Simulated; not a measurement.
# Cs2Y2Cd2Se5Cl, PBE: a self-consistent calculation at fixed positions

Program: an electronic-structure code (development build), plane waves with its own PAW datasets. The cell is a crystal's, with a point defect. It was generated, and needn't be a real material.

## Input

Lengths are in Å, energies in eV and positions fractional. Keys for the starting density, mixing and convergence are left out.

```yaml
crystal:
  lattice:
    - [4.327075, -0.055354, -0.007345]
    - [2.266831, -7.989727, -0.136216]
    - [0.019173, -0.185403, -11.04705]
  atoms:
    - { symbol: Cs, position: [0.762954, 0.532941, 0.754589] }
    - { symbol: Cs, position: [0.194379, 0.467636, 0.266348] }
    - { symbol: "Y", position: [0.97717, 0.961288, 0.018414] }
    - { symbol: "Y", position: [0.012238, 0.978889, 0.519961] }
    - { symbol: Cd, position: [0.485025, 0.06706, 0.747509] }
    - { symbol: Cd, position: [0.56537, 0.946022, 0.252898] }
    - { symbol: Se, position: [0.344976, 0.265179, 0.945676] }
    - { symbol: Se, position: [0.55272, 0.815432, 0.446163] }
    - { symbol: Se, position: [0.592464, 0.737074, 0.004156] }
    - { symbol: Se, position: [0.344278, 0.236127, 0.552248] }
    - { symbol: Cl, position: [0.980555, 0.85577, 0.740642] }
    - { symbol: Se, position: [0.877381, 0.107714, 0.272246] }
kpoints:
  mp_grid: { grid: [4, 3, 2], shift: [0.0, 0.5, 0.5] }
magnetization:
  spin_polarized: false
scf:
  occupations: { method: cold, width: 0.1644 }
  lower_state_search: "off"
hamiltonian:
  pseudopotentials: { kind: paw }
  xc: pbe
basis:
  ecutwfc: 420
```

## Result

- Free energy: -63984.3830 eV per cell, -5332.0319 eV per atom (its zero depends on the PAW datasets)
- Energy extrapolated to zero smearing: -63984.3724 eV per cell
- Valence electrons: 167
- k-points at the start of the run: 12
- Spin: not polarised

Electrons near each atom are the smooth valence density's integral over a sphere (radii in Å: Cs 1.40, Y 1.40, Cd 1.40, Se 1.40, Cl 1.28). The spheres may overlap, only waves up to 11 Å⁻¹ are summed, and the values aren't ionic charges.

| Atom | Electrons |
|---|---|
| Cs 1 | 6.71 |
| Cs 2 | 6.68 |
| Y 3 | 8.73 |
| Y 4 | 8.96 |
| Cd 5 | 18.85 |
| Cd 6 | 19.15 |
| Se 7 | 14.90 |
| Se 8 | 15.35 |
| Se 9 | 15.04 |
| Se 10 | 15.05 |
| Cl 11 | 6.33 |
| Se 12 | 15.38 |

Long-wave Fourier components of the smooth valence density, as its integral over the cell times exp(-iG·r), in electrons:

| h k l | d, Å | Re | Im |
|---|---|---|---|
| 0 0 1 | 11.042 | -2.93 | -3.92 |
| 0 1 0 | 7.957 | 59.1 | -3.59 |
| 0 1 1 | 6.560 | 0.02 | -5.99 |
| 0 1 -1 | 6.356 | -22.7 | 14.2 |
| 0 0 2 | 5.521 | -2.52 | 9.38 |
| 0 1 2 | 4.609 | -19.6 | 9.55 |
| 0 1 -2 | 4.467 | -12.7 | 10.2 |
| 1 1 0 | 4.202 | -42.6 | 7.65 |
| 1 0 0 | 4.148 | -38.1 | 5.12 |
| 0 2 0 | 3.978 | -1.15 | 2.76 |
| 1 1 1 | 3.942 | -4.63 | -11.4 |
| 1 1 -1 | 3.912 | 7.82 | 12.6 |
| 1 0 -1 | 3.890 | -16.3 | 11.0 |
| 1 0 1 | 3.875 | 15.1 | -3.30 |

This state isn't known to be the ground state.
